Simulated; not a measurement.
# Bi8Ta8, PBEsol: a self-consistent calculation at fixed positions

Program: an electronic-structure code (development build), plane waves with its own PAW datasets. The cell is a known structure type with other elements put in, then strained and with its atoms displaced. It was generated, and needn't be a real material.

## Input

Lengths are in Å, energies in eV and positions fractional. Keys for the starting density, mixing and convergence are left out.

```yaml
crystal:
  lattice:
    - [0.008133, 3.819165, 0.001598]
    - [6.317332, -1.8965, -0.060073]
    - [1.081097, -0.005305, -16.968969]
  atoms:
    - { symbol: Bi, position: [0.990286, 0.993555, 0.893758] }
    - { symbol: Bi, position: [0.969636, 0.993627, 0.10703] }
    - { symbol: Ta, position: [0.124001, 0.230035, 0.561921] }
    - { symbol: Ta, position: [0.909674, 0.76813, 0.440782] }
    - { symbol: Ta, position: [0.671004, 0.270428, 0.942898] }
    - { symbol: Ta, position: [0.34841, 0.709305, 0.057178] }
    - { symbol: Ta, position: [0.410308, 0.792682, 0.644006] }
    - { symbol: Ta, position: [0.611712, 0.210103, 0.360223] }
    - { symbol: Bi, position: [0.670721, 0.395684, 0.753484] }
    - { symbol: Bi, position: [0.297066, 0.603861, 0.239595] }
    - { symbol: Bi, position: [0.053166, 0.095194, 0.747771] }
    - { symbol: Bi, position: [0.960224, 0.903303, 0.250485] }
    - { symbol: Bi, position: [0.252362, 0.511171, 0.384175] }
    - { symbol: Bi, position: [0.747482, 0.498319, 0.611298] }
    - { symbol: Ta, position: [0.342434, 0.708554, 0.851224] }
    - { symbol: Ta, position: [0.65967, 0.303587, 0.149603] }
kpoints:
  mp_grid: { grid: [5, 3, 1], shift: [0.5, 0.5, 0.5] }
magnetization:
  spin_polarized: false
scf:
  occupations: { method: fermi_dirac, width: 0.0173 }
  lower_state_search: "off"
hamiltonian:
  pseudopotentials: { kind: paw }
  xc: pbesol
basis:
  ecutwfc: 420
```

## Result

- Free energy: -176356.4198 eV per cell, -11022.2762 eV per atom (its zero depends on the PAW datasets)
- Energy extrapolated to zero smearing: -176356.4141 eV per cell
- Valence electrons: 224
- k-points at the start of the run: 8
- Spin: not polarised

Electrons near each atom are the smooth valence density's integral over a sphere (radii in Å: Bi 1.40, Ta 1.40). The spheres may overlap, only waves up to 11 Å⁻¹ are summed, and the values aren't ionic charges.

| Atom | Electrons |
|---|---|
| Bi 1 | 13.35 |
| Bi 2 | 13.31 |
| Ta 3 | 10.89 |
| Ta 4 | 10.89 |
| Ta 5 | 10.86 |
| Ta 6 | 10.85 |
| Ta 7 | 10.88 |
| Ta 8 | 10.86 |
| Bi 9 | 13.25 |
| Bi 10 | 13.26 |
| Bi 11 | 13.22 |
| Bi 12 | 13.23 |
| Bi 13 | 13.41 |
| Bi 14 | 13.43 |
| Ta 15 | 10.90 |
| Ta 16 | 10.86 |

Long-wave Fourier components of the smooth valence density, as its integral over the cell times exp(-iG·r), in electrons:

| h k l | d, Å | Re | Im |
|---|---|---|---|
| 0 0 1 | 16.958 | 1.12 | 0.02 |
| 0 0 2 | 8.479 | -21.4 | -1.52 |
| 0 1 0 | 6.305 | -1.57 | 1.80 |
| 0 1 1 | 6.056 | 36.5 | 2.39 |
| 0 1 -1 | 5.774 | 11.0 | -0.89 |
| 0 0 3 | 5.653 | 0.33 | 0.05 |
| 0 1 2 | 5.246 | 0.68 | 1.64 |
| 0 1 -2 | 4.891 | 0.88 | -1.87 |
| 0 1 3 | 4.370 | -17.1 | -0.61 |
| 0 0 4 | 4.239 | -25.2 | 2.29 |
| 0 1 -3 | 4.064 | -5.35 | -2.19 |
| 1 0 0 | 3.659 | 11.9 | 1.02 |
| 1 -1 0 | 3.651 | 8.66 | 0.94 |
| 0 1 4 | 3.643 | 1.98 | 0.27 |

This state isn't known to be the ground state.
